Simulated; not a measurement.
# Tl2Ga2Se4, PBE: a self-consistent calculation at fixed positions

Program: an electronic-structure code (development build), plane waves with its own PAW datasets. The cell is a slab in vacuum. It was generated, and needn't be a real material.

## Input

Lengths are in Å, energies in eV and positions fractional. Keys for the starting density, mixing and convergence are left out.

```yaml
crystal:
  lattice:
    - [6.612883, 0.0, 0.0]
    - [1.38137, 6.300153, 0.0]
    - [0.0, 0.0, 20.56073605]
  atoms:
    - { symbol: Tl, position: [0.880911, 0.876662, 0.44599582] }
    - { symbol: Tl, position: [0.673359, 0.648875, 0.56845294] }
    - { symbol: Ga, position: [0.429655, 0.346628, 0.44134223] }
    - { symbol: Ga, position: [0.223651, 0.182063, 0.56523852] }
    - { symbol: Se, position: [0.435075, 0.757985, 0.41340933] }
    - { symbol: Se, position: [0.051019, 0.361333, 0.47930827] }
    - { symbol: Se, position: [0.106593, 0.822059, 0.58659068] }
    - { symbol: Se, position: [0.526791, 0.207213, 0.54506001] }
kpoints:
  mp_grid: { grid: [3, 3, 1], shift: [0.5, 0.5, 0.0] }
magnetization:
  spin_polarized: false
scf:
  occupations: { method: fermi_dirac }
  lower_state_search: "off"
hamiltonian:
  pseudopotentials: { kind: paw }
  xc: pbe
efield:
  axis: 3
  dipole_correction: true
basis:
  ecutwfc: 420
```

## Result

- Free energy: -52330.5761 eV per cell, -6541.3220 eV per atom (its zero depends on the PAW datasets)
- Energy extrapolated to zero smearing: -52330.4881 eV per cell
- Valence electrons: 116
- k-points at the start of the run: 5
- Spin: not polarised

Electrons near each atom are the smooth valence density's integral over a sphere (radii in Å: Tl 1.40, Ga 1.40, Se 1.40). The spheres may overlap, only waves up to 11 Å⁻¹ are summed, and the values aren't ionic charges.

| Atom | Electrons |
|---|---|
| Tl 1 | 11.12 |
| Tl 2 | 11.12 |
| Ga 3 | 11.81 |
| Ga 4 | 12.36 |
| Se 5 | 14.72 |
| Se 6 | 15.04 |
| Se 7 | 14.78 |
| Se 8 | 15.30 |

Long-wave Fourier components of the smooth valence density, as the integral over the cell of the density times exp(-iG·r), in electrons:

| h k l | d, Å | Re | Im |
|---|---|---|---|
| 0 0 1 | 20.561 | -105 | 3.92 |
| 0 0 2 | 10.280 | 77.3 | -6.61 |
| 0 0 3 | 6.854 | -39.9 | 7.29 |
| 1 0 0 | 6.459 | -8.12 | -16.4 |
| 0 1 0 | 6.300 | 1.17 | -1.00 |
| 1 0 1 | 6.162 | 8.43 | 21.1 |
| 1 0 -1 | 6.162 | 5.14 | 7.40 |
| 0 1 1 | 6.024 | 2.61 | 8.45 |
| 0 1 -1 | 6.024 | -3.07 | -0.12 |
| 1 0 2 | 5.469 | -5.90 | -18.9 |
| 1 0 -2 | 5.469 | -0.38 | 1.55 |
| 0 1 2 | 5.372 | -7.45 | -19.8 |
| 0 1 -2 | 5.372 | 2.99 | -4.50 |
| 0 0 4 | 5.140 | 3.24 | -5.86 |

This state isn't known to be the ground state.
